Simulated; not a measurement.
# NdTl3, PBE: a self-consistent calculation at fixed positions

Program: an electronic-structure code (development build), plane waves with its own PAW datasets. The cell is a known structure type with other elements put in, then strained and with its atoms displaced. It was generated, and needn't be a real material.

## Input

Lengths are in Å, energies in eV and positions fractional. Keys for the starting density, mixing and convergence are left out.

```yaml
crystal:
  lattice:
    - [4.970669, -0.011297, -0.019349]
    - [-0.011297, 4.948129, 0.004125]
    - [-0.019349, 0.004125, 4.926677]
  atoms:
    - { symbol: Nd, position: [3.0e-06, 0.992981, 0.007842] }
    - { symbol: Tl, position: [0.98786, 0.494554, 0.51877] }
    - { symbol: Tl, position: [0.498761, 0.966698, 0.507972] }
    - { symbol: Tl, position: [0.509824, 0.482028, 0.983007] }
kpoints:
  mp_grid: { grid: [4, 4, 4], shift: [0.0, 0.0, 0.5] }
magnetization:
  spin_polarized: false
scf:
  occupations: { method: fermi_dirac }
  lower_state_search: "off"
hamiltonian:
  pseudopotentials: { kind: paw }
  xc: pbe
basis:
  ecutwfc: 420
```

## Result

- Free energy: -41662.8724 eV per cell, -10415.7181 eV per atom (its zero depends on the PAW datasets)
- Energy extrapolated to zero smearing: -41662.5278 eV per cell
- Valence electrons: 53
- k-points at the start of the run: 32
- Spin: not polarised

Electrons near each atom are the smooth valence density's integral over a sphere (radii in Å: Nd 1.40, Tl 1.40). The spheres may overlap, only waves up to 11 Å⁻¹ are summed, and the values aren't ionic charges.

| Atom | Electrons |
|---|---|
| Nd 1 | 11.46 |
| Tl 2 | 11.28 |
| Tl 3 | 11.27 |
| Tl 4 | 11.27 |

Long-wave Fourier components of the smooth valence density, as its integral over the cell times exp(-iG·r), in electrons:

| h k l | d, Å | Re | Im |
|---|---|---|---|
| 1 0 0 | 4.971 | 0.09 | 1.31 |
| 0 1 0 | 4.948 | -0.07 | 1.05 |
| 0 0 1 | 4.927 | 0.10 | 2.25 |
| 1 -1 0 | 3.515 | -0.30 | -0.46 |
| 1 0 -1 | 3.513 | -0.09 | 0.64 |
| 1 1 0 | 3.499 | -0.12 | -1.85 |
| 0 1 1 | 3.494 | -0.08 | -3.71 |
| 0 1 -1 | 3.488 | -0.20 | -0.18 |
| 1 0 1 | 3.486 | -0.35 | -0.72 |
| 1 -1 -1 | 2.870 | 25.4 | -1.73 |
| 1 1 -1 | 2.858 | 25.2 | 3.41 |
| 1 -1 1 | 2.852 | 25.3 | -3.12 |
| 1 1 1 | 2.847 | 25.4 | 2.02 |
| 2 0 0 | 2.485 | 21.2 | 0.26 |

This state isn't known to be the ground state.
